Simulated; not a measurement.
# C2Rb2Pd, a composed functional: a self-consistent calculation at fixed positions

Program: an electronic-structure code (development build), plane waves with its own PAW datasets. The cell is strained, with displaced atoms. It was generated, and needn't be a real material.

## Input

Lengths are in Å, energies in eV and positions fractional. Keys for the starting density, mixing and convergence are left out.

```yaml
crystal:
  lattice:
    - [2.640292, 4.823004, 0.008036]
    - [-2.671566, 4.841061, 0.085564]
    - [-0.076525, 0.053341, 5.373353]
  atoms:
    - { symbol: C, position: [0.988687, 0.046658, 0.368931] }
    - { symbol: C, position: [0.992419, 0.98679, 0.622842] }
    - { symbol: Rb, position: [0.338718, 0.324185, 0.27422] }
    - { symbol: Rb, position: [0.688709, 0.6146, 0.710144] }
    - { symbol: Pd, position: [0.997572, 0.011853, 0.989673] }
kpoints:
  mp_grid: { grid: [4, 4, 4], shift: [0.0, 0.0, 0.0] }
magnetization:
  spin_polarized: false
scf:
  occupations: { method: methfessel_paxton, width: 0.0242 }
  lower_state_search: "off"
hamiltonian:
  pseudopotentials: { kind: paw }
  xc:
    exchange: { pbe: { weight: 1.0, kappa: 0.561, mu: 0.1813 } }
    correlation: lda
basis:
  ecutwfc: 420
```

## Result

- Free energy: -14064.7747 eV per cell, -2812.9549 eV per atom (its zero depends on the PAW datasets)
- Energy extrapolated to zero smearing: -14064.7747 eV per cell
- Valence electrons: 44
- k-points at the start of the run: 36
- Spin: not polarised

Electrons near each atom are the smooth valence density's integral over a sphere (radii in Å: C 1.06, Rb 1.40, Pd 1.40). The spheres may overlap, only waves up to 11 Å⁻¹ are summed, and the values aren't ionic charges.

| Atom | Electrons |
|---|---|
| C 1 | 3.97 |
| C 2 | 4.00 |
| Rb 3 | 7.47 |
| Rb 4 | 7.48 |
| Pd 5 | 17.53 |

Long-wave Fourier components of the smooth valence density, as its integral over the cell times exp(-iG·r), in electrons:

| h k l | d, Å | Re | Im |
|---|---|---|---|
| 0 0 1 | 5.371 | 8.12 | 0.76 |
| 1 1 0 | 4.831 | 16.4 | -1.78 |
| 0 1 0 | 4.666 | 13.9 | -3.25 |
| 1 0 0 | 4.641 | 15.9 | 1.11 |
| 1 1 1 | 3.627 | 18.6 | 1.70 |
| 0 1 1 | 3.584 | 2.16 | -1.34 |
| 1 1 -1 | 3.558 | 1.85 | -1.85 |
| 1 0 -1 | 3.540 | 18.9 | -2.08 |
| 1 0 1 | 3.485 | 1.42 | 1.00 |
| 0 1 -1 | 3.463 | 18.7 | -0.17 |
| 1 2 0 | 2.761 | 21.5 | 0.09 |
| 2 1 0 | 2.746 | 22.1 | -0.27 |
| 0 0 2 | 2.686 | 3.92 | 0.76 |
| 1 -1 0 | 2.655 | 20.7 | -0.30 |

This state isn't known to be the ground state.
